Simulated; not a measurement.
# C2S10Sm2Na2, r2SCAN: a self-consistent calculation at fixed positions

Program: an electronic-structure code (development build), plane waves with its own PAW datasets. The cell is a known structure type with other elements put in, at an estimated volume. It was generated, and needn't be a real material.

## Input

Lengths are in Å, energies in eV and positions fractional. Keys for the starting density, mixing and convergence are left out.

```yaml
crystal:
  lattice:
    - [5.90210057, 0.0, 0.0]
    - [0.0, 12.98073167, 0.0]
    - [0.0, 0.0, 5.30897307]
  atoms:
    - { symbol: C, position: [0.0, 0.5, 0.452] }
    - { symbol: C, position: [0.5, 0.0, 0.548] }
    - { symbol: S, position: [0.257, 0.0, 0.708] }
    - { symbol: S, position: [0.757, 0.5, 0.292] }
    - { symbol: S, position: [0.743, 0.0, 0.708] }
    - { symbol: S, position: [0.243, 0.5, 0.292] }
    - { symbol: S, position: [0.0, 0.802, 0.25] }
    - { symbol: S, position: [0.5, 0.302, 0.75] }
    - { symbol: S, position: [0.0, 0.198, 0.25] }
    - { symbol: S, position: [0.5, 0.698, 0.75] }
    - { symbol: S, position: [0.5, 0.0, 0.24] }
    - { symbol: S, position: [0.0, 0.5, 0.76] }
    - { symbol: Sm, position: [0.0, 0.0, 0.25] }
    - { symbol: Sm, position: [0.5, 0.5, 0.75] }
    - { symbol: Na, position: [0.0, 0.25, 0.75] }
    - { symbol: Na, position: [0.5, 0.75, 0.25] }
kpoints:
  mp_grid: { grid: [3, 2, 4], shift: [0.0, 0.0, 0.5] }
magnetization:
  spin_polarized: false
scf:
  occupations: { method: gaussian, width: 0.1216 }
  lower_state_search: standard
hamiltonian:
  pseudopotentials: { kind: paw }
  xc: r2scan
basis:
  ecutwfc: 500
```

## Result

- Free energy: -29052.3406 eV per cell, -1815.7713 eV per atom (its zero depends on the PAW datasets)
- Energy extrapolated to zero smearing: -29052.2696 eV per cell
- Valence electrons: 118
- k-points at the start of the run: 8
- Spin: not polarised

Electrons near each atom are the smooth valence density's integral over a sphere (radii in Å: C 1.06, S 1.32, Sm 1.40, Na 1.40). The spheres may overlap, only waves up to 11 Å⁻¹ are summed, and the values aren't ionic charges.

| Atom | Electrons |
|---|---|
| C 1 | 4.49 |
| C 2 | 4.49 |
| S 3 | 5.66 |
| S 4 | 5.66 |
| S 5 | 5.66 |
| S 6 | 5.66 |
| S 7 | 5.10 |
| S 8 | 5.10 |
| S 9 | 5.16 |
| S 10 | 5.16 |
| S 11 | 5.74 |
| S 12 | 5.74 |
| Sm 13 | 13.70 |
| Sm 14 | 13.70 |
| Na 15 | 8.22 |
| Na 16 | 8.22 |

Long-wave Fourier components of the smooth valence density, as its integral over the cell times exp(-iG·r), in electrons:

| h k l | d, Å | Re | Im |
|---|---|---|---|
| 0 2 0 | 6.490 | 31.2 | -0.01 |
| 1 1 0 | 5.373 | 14.7 | -15.6 |
| 1 -1 0 | 5.373 | 14.7 | 15.6 |
| 0 0 1 | 5.309 | -10.6 | 0.00 |
| 0 1 1 | 4.914 | 15.2 | -20.1 |
| 0 1 -1 | 4.914 | -15.2 | 20.1 |
| 0 2 1 | 4.109 | -9.25 | 0.02 |
| 0 2 -1 | 4.109 | -9.25 | 0.02 |
| 1 0 1 | 3.947 | 0.00 | -16.7 |
| 1 0 -1 | 3.947 | 0.00 | 16.7 |
| 1 1 1 | 3.776 | 4.68 | 0.00 |
| 1 1 -1 | 3.776 | 4.68 | 0.00 |
| 1 -1 1 | 3.776 | 4.68 | 0.00 |
| 1 -1 -1 | 3.776 | 4.68 | 0.00 |

This state isn't known to be the ground state.
